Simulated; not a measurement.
# Mo, a composed functional: a self-consistent calculation at fixed positions

Program: an electronic-structure code (development build), plane waves with its own PAW datasets. The system is an isolated atom, molecule or cluster in a periodic box.

## Input

Lengths are in Å, energies in eV and positions fractional. Keys for the starting density, mixing and convergence are left out.

```yaml
crystal:
  lattice:
    - [8.621744, 0.0, 0.0]
    - [0.0, 8.621744, 0.0]
    - [0.0, 0.0, 8.621744]
  atoms:
    - { symbol: Mo, position: [0.5, 0.5, 0.5], spin: 6.0 }
kpoints:
  mp_grid: { grid: [1, 1, 1], shift: [0.0, 0.0, 0.0] }
magnetization:
  spin_polarized: true
scf:
  occupations: { method: fermi_dirac }
hamiltonian:
  pseudopotentials: { kind: paw }
  xc: { exchange: r2scan, correlation: pbe }
basis:
  ecutwfc: 500
```

## Result

- Free energy: -4961.3166 eV per cell, -4961.3166 eV per atom (its zero depends on the PAW datasets)
- Energy extrapolated to zero smearing: -4961.3166 eV per cell
- Valence electrons: 14
- k-points at the start of the run: 1
- Spin: collinear
- Total spin moment of the cell: about 6.0 μB

Electrons near each atom are the smooth valence density's integral over a sphere (radii in Å: Mo 1.40). The spheres may overlap, only waves up to 11 Å⁻¹ are summed, and the values aren't ionic charges. The spin moments are the program's own, from other spheres that don't overlap.

| Atom | Electrons | Spin moment, μB |
|---|---|---|
| Mo 1 | 12.27 | 5.98 |

Long-wave Fourier components of the smooth valence density, as its integral over the cell times exp(-iG·r), in electrons:

| h k l | d, Å | Re | Im |
|---|---|---|---|
| 0 0 1 | 8.622 | -12.8 | 0.00 |
| 0 1 0 | 8.622 | -12.8 | 0.00 |
| 1 0 0 | 8.622 | -12.8 | 0.00 |
| 0 1 1 | 6.096 | 11.9 | 0.00 |
| 0 1 -1 | 6.096 | 11.9 | 0.00 |
| 1 0 1 | 6.096 | 11.9 | 0.00 |
| 1 0 -1 | 6.096 | 11.9 | 0.00 |
| 1 1 0 | 6.096 | 11.9 | 0.00 |
| 1 -1 0 | 6.096 | 11.9 | 0.00 |
| 1 1 1 | 4.978 | -11.0 | 0.00 |
| 1 1 -1 | 4.978 | -11.0 | 0.00 |
| 1 -1 1 | 4.978 | -11.0 | 0.00 |
| 1 -1 -1 | 4.978 | -11.0 | 0.00 |
| 0 0 2 | 4.311 | 10.3 | 0.00 |

This state isn't known to be the ground state.
